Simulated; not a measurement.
# Pd4Sb8, PBE: a self-consistent calculation at fixed positions

Program: an electronic-structure code (development build), plane waves with its own PAW datasets. The cell is disordered. It was generated, and needn't be a real material.

## Input

Lengths are in Å, energies in eV and positions fractional. Keys for the starting density, mixing and convergence are left out.

```yaml
crystal:
  lattice:
    - [6.801352, -0.56282, 0.15609]
    - [0.549747, 6.758285, -0.894677]
    - [0.084086, 0.206147, 6.332648]
  atoms:
    - { symbol: Pd, position: [0.868341, 0.952248, 0.994867] }
    - { symbol: Pd, position: [0.010325, 0.092692, 0.404266] }
    - { symbol: Pd, position: [0.918984, 0.361317, 0.085058] }
    - { symbol: Pd, position: [0.341714, 0.952367, 0.120099] }
    - { symbol: Sb, position: [0.577647, 0.02435, 0.689552] }
    - { symbol: Sb, position: [0.640912, 0.619482, 0.865959] }
    - { symbol: Sb, position: [0.079117, 0.6875, 0.31516] }
    - { symbol: Sb, position: [0.566444, 0.373703, 0.477129] }
    - { symbol: Sb, position: [0.977436, 0.446738, 0.652283] }
    - { symbol: Sb, position: [0.272953, 0.736043, 0.713159] }
    - { symbol: Sb, position: [0.651502, 0.747382, 0.316727] }
    - { symbol: Sb, position: [0.380199, 0.363664, 0.069939] }
kpoints:
  mp_grid: { grid: [3, 3, 3], shift: [0.5, 0.0, 0.5] }
magnetization:
  spin_polarized: false
scf:
  occupations: { method: fermi_dirac }
  lower_state_search: "off"
hamiltonian:
  pseudopotentials: { kind: paw }
  xc: pbe
basis:
  ecutwfc: 420
```

## Result

- Free energy: -79763.9995 eV per cell, -6647.0000 eV per atom (its zero depends on the PAW datasets)
- Energy extrapolated to zero smearing: -79763.8767 eV per cell
- Valence electrons: 192
- k-points at the start of the run: 14
- Spin: not polarised

Electrons near each atom are the smooth valence density's integral over a sphere (radii in Å: Pd 1.40, Sb 1.40). The spheres may overlap, only waves up to 11 Å⁻¹ are summed, and the values aren't ionic charges.

| Atom | Electrons |
|---|---|
| Pd 1 | 17.10 |
| Pd 2 | 17.10 |
| Pd 3 | 17.13 |
| Pd 4 | 17.12 |
| Sb 5 | 13.07 |
| Sb 6 | 13.21 |
| Sb 7 | 13.11 |
| Sb 8 | 13.11 |
| Sb 9 | 13.14 |
| Sb 10 | 13.14 |
| Sb 11 | 13.11 |
| Sb 12 | 13.00 |

Long-wave Fourier components of the smooth valence density, as its integral over the cell times exp(-iG·r), in electrons:

| h k l | d, Å | Re | Im |
|---|---|---|---|
| 1 0 0 | 6.823 | 6.35 | 11.2 |
| 0 1 0 | 6.807 | 1.14 | 9.91 |
| 0 0 1 | 6.303 | 10.4 | -14.2 |
| 0 1 -1 | 4.867 | 10.4 | 9.78 |
| 1 -1 0 | 4.821 | -5.64 | 5.01 |
| 1 1 0 | 4.816 | 4.82 | -14.7 |
| 1 0 1 | 4.708 | -9.57 | -13.5 |
| 1 0 -1 | 4.555 | 4.07 | 15.4 |
| 0 1 1 | 4.415 | 1.26 | -7.02 |
| 1 -1 1 | 4.013 | -0.77 | -14.1 |
| 1 1 -1 | 3.914 | -4.09 | -1.96 |
| 1 1 1 | 3.745 | -14.8 | -6.58 |
| 1 -1 -1 | 3.669 | 15.9 | 21.4 |
| 2 0 0 | 3.411 | 25.9 | 6.61 |

This state isn't known to be the ground state.
